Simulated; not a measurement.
# TeAs, PBEsol: a self-consistent calculation at fixed positions

Program: an electronic-structure code (development build), plane waves with its own PAW datasets. The cell is a known structure type with other elements put in, at an estimated volume. It was generated, and needn't be a real material.

## Input

Lengths are in Å, energies in eV and positions fractional. Keys for the starting density, mixing and convergence are left out.

```yaml
crystal:
  lattice:
    - [0.0, 3.101675, 3.101675]
    - [3.101675, 0.0, 3.101675]
    - [3.101675, 3.101675, 0.0]
  atoms:
    - { symbol: Te, position: [0.0, 0.0, 0.0] }
    - { symbol: As, position: [0.5, 0.5, 0.5] }
kpoints:
  mp_grid: { grid: [5, 5, 5], shift: [0.0, 0.0, 0.0] }
magnetization:
  spin_polarized: false
scf:
  occupations: { method: fermi_dirac }
  lower_state_search: "off"
hamiltonian:
  pseudopotentials: { kind: paw }
  xc: pbesol
basis:
  ecutwfc: 420
```

## Result

- Free energy: -11714.1137 eV per cell, -5857.0569 eV per atom (its zero depends on the PAW datasets)
- Energy extrapolated to zero smearing: -11714.0930 eV per cell
- Valence electrons: 31
- k-points at the start of the run: 10
- Spin: not polarised

Electrons near each atom are the smooth valence density's integral over a sphere (radii in Å: Te 1.40, As 1.40). The spheres may overlap, only waves up to 11 Å⁻¹ are summed, and the values aren't ionic charges.

| Atom | Electrons |
|---|---|
| Te 1 | 13.89 |
| As 2 | 13.63 |

Long-wave Fourier components of the smooth valence density, as its integral over the cell times exp(-iG·r), in electrons:

| h k l | d, Å | Re | Im |
|---|---|---|---|
| 0 0 1 | 3.582 | -0.35 | 0.00 |
| 0 1 0 | 3.582 | -0.35 | 0.00 |
| 1 0 0 | 3.582 | -0.35 | 0.00 |
| 1 1 1 | 3.582 | -0.35 | 0.00 |
| 0 1 1 | 3.102 | 19.7 | 0.00 |
| 1 0 1 | 3.102 | 19.7 | 0.00 |
| 1 1 0 | 3.102 | 19.7 | 0.00 |
| 0 1 -1 | 2.193 | 14.5 | 0.00 |
| 1 0 -1 | 2.193 | 14.5 | 0.00 |
| 1 1 2 | 2.193 | 14.5 | 0.00 |
| 1 2 1 | 2.193 | 14.5 | 0.00 |
| 1 -1 0 | 2.193 | 14.5 | 0.00 |
| 2 1 1 | 2.193 | 14.5 | 0.00 |
| 0 1 2 | 1.870 | -1.19 | 0.00 |

This state isn't known to be the ground state.
